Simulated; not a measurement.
# Re2S8Mn2, a composed functional: a self-consistent calculation at fixed positions

Program: an electronic-structure code (development build), plane waves with its own PAW datasets. The cell is a crystal's, with a point defect. It was generated, and needn't be a real material.

## Input

Lengths are in Å, energies in eV and positions fractional. Keys for the starting density, mixing and convergence are left out.

```yaml
crystal:
  lattice:
    - [6.025721, -0.037236, -0.068194]
    - [-0.043669, 7.285232, 0.113174]
    - [-0.379243, 0.103871, 6.501048]
  atoms:
    - { symbol: Re, position: [0.006498, 0.163996, 0.250112] }
    - { symbol: Re, position: [0.996804, 0.825978, 0.742685] }
    - { symbol: S, position: [0.496313, 0.678291, 0.249032] }
    - { symbol: Mn, position: [0.510475, 0.314878, 0.751556] }
    - { symbol: Mn, position: [0.205508, 0.105392, 0.930129] }
    - { symbol: S, position: [0.799379, 0.118537, 0.562592] }
    - { symbol: S, position: [0.781287, 0.892273, 0.0701] }
    - { symbol: S, position: [0.208393, 0.895298, 0.431776] }
    - { symbol: S, position: [0.267284, 0.370613, 0.384364] }
    - { symbol: S, position: [0.740291, 0.372634, 0.113016] }
    - { symbol: S, position: [0.74952, 0.631178, 0.609099] }
    - { symbol: S, position: [0.262554, 0.626177, 0.884489] }
kpoints:
  mp_grid: { grid: [3, 3, 3], shift: [0.5, 0.5, 0.5] }
magnetization:
  spin_polarized: false
scf:
  occupations: { method: fermi_dirac, width: 0.0399 }
  lower_state_search: "off"
hamiltonian:
  pseudopotentials: { kind: paw }
  xc: { exchange: { rpbe: 0.88, b88: 0.12 }, correlation: pbe }
basis:
  ecutwfc: 420
```

## Result

- Free energy: -36811.6080 eV per cell, -3067.6340 eV per atom (its zero depends on the PAW datasets)
- Energy extrapolated to zero smearing: -36811.5536 eV per cell
- Valence electrons: 108
- k-points at the start of the run: 14
- Spin: not polarised

Electrons near each atom are the smooth valence density's integral over a sphere (radii in Å: Re 1.40, S 1.32, Mn 1.40). The spheres may overlap, only waves up to 11 Å⁻¹ are summed, and the values aren't ionic charges.

| Atom | Electrons |
|---|---|
| Re 1 | 13.55 |
| Re 2 | 13.58 |
| S 3 | 4.89 |
| Mn 4 | 13.85 |
| Mn 5 | 14.05 |
| S 6 | 5.19 |
| S 7 | 5.09 |
| S 8 | 5.17 |
| S 9 | 5.19 |
| S 10 | 5.18 |
| S 11 | 5.28 |
| S 12 | 5.17 |

Long-wave Fourier components of the smooth valence density, as its integral over the cell times exp(-iG·r), in electrons:

| h k l | d, Å | Re | Im |
|---|---|---|---|
| 0 1 0 | 7.282 | 13.8 | -13.3 |
| 0 0 1 | 6.494 | 7.16 | 12.0 |
| 1 0 0 | 6.011 | 13.3 | -7.62 |
| 0 1 1 | 4.923 | -0.62 | -6.18 |
| 0 1 -1 | 4.774 | 11.8 | -3.95 |
| 1 -1 0 | 4.659 | 28.3 | -13.5 |
| 1 1 0 | 4.613 | 18.8 | -0.34 |
| 1 0 -1 | 4.572 | -1.12 | -0.20 |
| 1 0 1 | 4.266 | 3.16 | -14.1 |
| 1 -1 -1 | 3.925 | -26.7 | -7.89 |
| 1 1 -1 | 3.822 | 23.5 | -9.24 |
| 1 1 1 | 3.703 | -29.0 | -4.97 |
| 1 -1 1 | 3.660 | 37.0 | 0.79 |
| 0 2 0 | 3.641 | -16.1 | -2.82 |

This state isn't known to be the ground state.
